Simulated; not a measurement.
# Ba3In2ClO5, PBE: a self-consistent calculation at fixed positions

Program: an electronic-structure code (development build), plane waves with its own PAW datasets. The cell is a crystal's, with a point defect. It was generated, and needn't be a real material.

## Input

Lengths are in Å, energies in eV and positions fractional. Keys for the starting density, mixing and convergence are left out.

```yaml
crystal:
  lattice:
    - [0.042105, 4.249945, 0.088495]
    - [4.214882, 0.042105, 0.052358]
    - [1.974427, 1.885622, -12.360295]
  atoms:
    - { symbol: Ba, position: [0.49499, 0.477015, 0.99828] }
    - { symbol: Ba, position: [0.400967, 0.361963, 0.308475] }
    - { symbol: Ba, position: [0.72534, 0.630394, 0.677718] }
    - { symbol: In, position: [0.0704, 0.062431, 0.835721] }
    - { symbol: In, position: [0.943894, 0.926765, 0.17416] }
    - { symbol: Cl, position: [0.197154, 0.242918, 0.580797] }
    - { symbol: O, position: [0.611624, 0.108437, 0.81539] }
    - { symbol: O, position: [0.045977, 0.596304, 0.82784] }
    - { symbol: O, position: [0.404309, 0.90346, 0.188073] }
    - { symbol: O, position: [0.890844, 0.405035, 0.178145] }
    - { symbol: O, position: [0.986339, 0.030836, 0.005437] }
kpoints:
  mp_grid: { grid: [4, 4, 2], shift: [0.5, 0.0, 0.5] }
magnetization:
  spin_polarized: false
scf:
  occupations: { method: fermi_dirac }
  lower_state_search: "off"
hamiltonian:
  pseudopotentials: { kind: paw }
  xc: pbe
basis:
  ecutwfc: 420
```

## Result

- Free energy: -32969.8345 eV per cell, -2997.2577 eV per atom (its zero depends on the PAW datasets)
- Energy extrapolated to zero smearing: -32969.7933 eV per cell
- Valence electrons: 93
- k-points at the start of the run: 16
- Spin: not polarised

Electrons near each atom are the smooth valence density's integral over a sphere (radii in Å: Ba 1.40, In 1.40, Cl 1.28, O 0.95). The spheres may overlap, only waves up to 11 Å⁻¹ are summed, and the values aren't ionic charges.

| Atom | Electrons |
|---|---|
| Ba 1 | 7.34 |
| Ba 2 | 7.45 |
| Ba 3 | 7.45 |
| In 4 | 11.86 |
| In 5 | 11.89 |
| Cl 6 | 6.25 |
| O 7 | 5.67 |
| O 8 | 5.69 |
| O 9 | 5.69 |
| O 10 | 5.69 |
| O 11 | 5.66 |

Long-wave Fourier components of the smooth valence density, as its integral over the cell times exp(-iG·r), in electrons:

| h k l | d, Å | Re | Im |
|---|---|---|---|
| 0 0 1 | 12.420 | 24.1 | 2.30 |
| 0 0 2 | 6.210 | -20.3 | -5.05 |
| 1 0 0 | 4.215 | 14.3 | -0.65 |
| 0 1 0 | 4.171 | 9.58 | -6.65 |
| 1 0 1 | 4.157 | 8.94 | 8.04 |
| 0 0 3 | 4.140 | -18.2 | 8.61 |
| 0 1 1 | 4.138 | 12.4 | 1.85 |
| 1 0 -1 | 3.844 | 9.98 | -0.68 |
| 0 1 -1 | 3.792 | 7.39 | 2.49 |
| 0 1 2 | 3.719 | 2.71 | -3.50 |
| 1 0 2 | 3.717 | 3.50 | -6.61 |
| 1 0 -2 | 3.296 | -9.34 | -1.76 |
| 0 1 -2 | 3.252 | -10.2 | -3.87 |
| 0 1 3 | 3.176 | -13.4 | -1.15 |

This state isn't known to be the ground state.
